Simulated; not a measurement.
# Ca4Sb4Cu4, r2SCAN +U: a self-consistent calculation at fixed positions

Program: an electronic-structure code (development build), plane waves with its own PAW datasets. The cell is strained, with displaced atoms. It was generated, and needn't be a real material.

## Input

Lengths are in Å, energies in eV and positions fractional. Keys for the starting density, mixing and convergence are left out.

```yaml
crystal:
  lattice:
    - [6.475617, 3.790869, 0.024852]
    - [-2.139918, 3.758616, 0.00401]
    - [4.32684, 0.035612, 7.938343]
  atoms:
    - { symbol: Ca, position: [0.993125, 0.989295, 0.023597] }
    - { symbol: Ca, position: [0.490656, 0.47574, 0.982381] }
    - { symbol: Ca, position: [0.268935, 0.718063, 0.473932] }
    - { symbol: Ca, position: [0.717186, 0.308169, 0.523625] }
    - { symbol: Sb, position: [0.317937, 0.345085, 0.749509] }
    - { symbol: Sb, position: [0.780928, 0.918523, 0.754192] }
    - { symbol: Sb, position: [0.206081, 0.155345, 0.242948] }
    - { symbol: Sb, position: [0.678761, 0.605862, 0.280068] }
    - { symbol: Cu, position: [0.045613, 0.596197, 0.25008] }
    - { symbol: Cu, position: [0.54744, 0.068567, 0.25633] }
    - { symbol: Cu, position: [0.460812, 0.847473, 0.758388] }
    - { symbol: Cu, position: [0.955077, 0.331357, 0.740635] }
kpoints:
  mp_grid: { grid: [3, 4, 3], shift: [0.0, 0.5, 0.5] }
magnetization:
  spin_polarized: false
scf:
  occupations: { method: fermi_dirac, width: 0.0379 }
  lower_state_search: "off"
hamiltonian:
  pseudopotentials: { kind: paw }
  xc: r2scan
  hubbard:
    projectors: all-electron-ortho-atomic
    sites: [{ species: Cu, l: d, u_eff: 1.66 }]
basis:
  ecutwfc: 500
```

## Result

- Free energy: -59814.0748 eV per cell, -4984.5062 eV per atom (its zero depends on the PAW datasets)
- Energy extrapolated to zero smearing: -59814.0747 eV per cell
- Valence electrons: 176
- k-points at the start of the run: 18
- Spin: not polarised

Electrons near each atom are the smooth valence density's integral over a sphere (radii in Å: Ca 1.40, Sb 1.40, Cu 1.40). The spheres may overlap, only waves up to 11 Å⁻¹ are summed, and the values aren't ionic charges.

| Atom | Electrons |
|---|---|
| Ca 1 | 8.44 |
| Ca 2 | 8.55 |
| Ca 3 | 8.51 |
| Ca 4 | 8.59 |
| Sb 5 | 13.46 |
| Sb 6 | 13.51 |
| Sb 7 | 13.52 |
| Sb 8 | 13.51 |
| Cu 9 | 18.84 |
| Cu 10 | 18.82 |
| Cu 11 | 18.96 |
| Cu 12 | 18.72 |

Eigenvalues of the Hubbard occupation matrices (for one spin):

- Cu 9 3d: 0.98 0.98 0.99 0.99 0.99
- Cu 10 3d: 0.98 0.98 0.99 0.99 0.99
- Cu 11 3d: 0.98 0.98 0.99 0.99 0.99
- Cu 12 3d: 0.98 0.98 0.99 0.99 0.99

Long-wave Fourier components of the smooth valence density, as the integral over the cell of the density times exp(-iG·r), in electrons:

| h k l | d, Å | Re | Im |
|---|---|---|---|
| 0 0 1 | 7.928 | -2.45 | -0.23 |
| 1 0 1 | 6.799 | -2.16 | -6.71 |
| 1 0 0 | 6.765 | -8.00 | 0.72 |
| 1 0 2 | 4.334 | 1.40 | -10.6 |
| 1 0 -1 | 4.307 | 6.45 | 0.10 |
| 0 1 0 | 4.174 | -0.18 | -4.88 |
| 0 1 -1 | 4.170 | -0.46 | -4.53 |
| 0 0 2 | 3.964 | -81.0 | 4.39 |
| 1 1 0 | 3.767 | -23.0 | -5.14 |
| 2 0 1 | 3.752 | -33.2 | 3.63 |
| 1 -1 1 | 3.728 | -21.2 | 7.07 |
| 1 1 1 | 3.409 | 17.2 | 16.0 |
| 2 0 2 | 3.400 | -19.6 | 1.14 |
| 1 1 -1 | 3.396 | -16.5 | -8.23 |

This state isn't known to be the ground state.
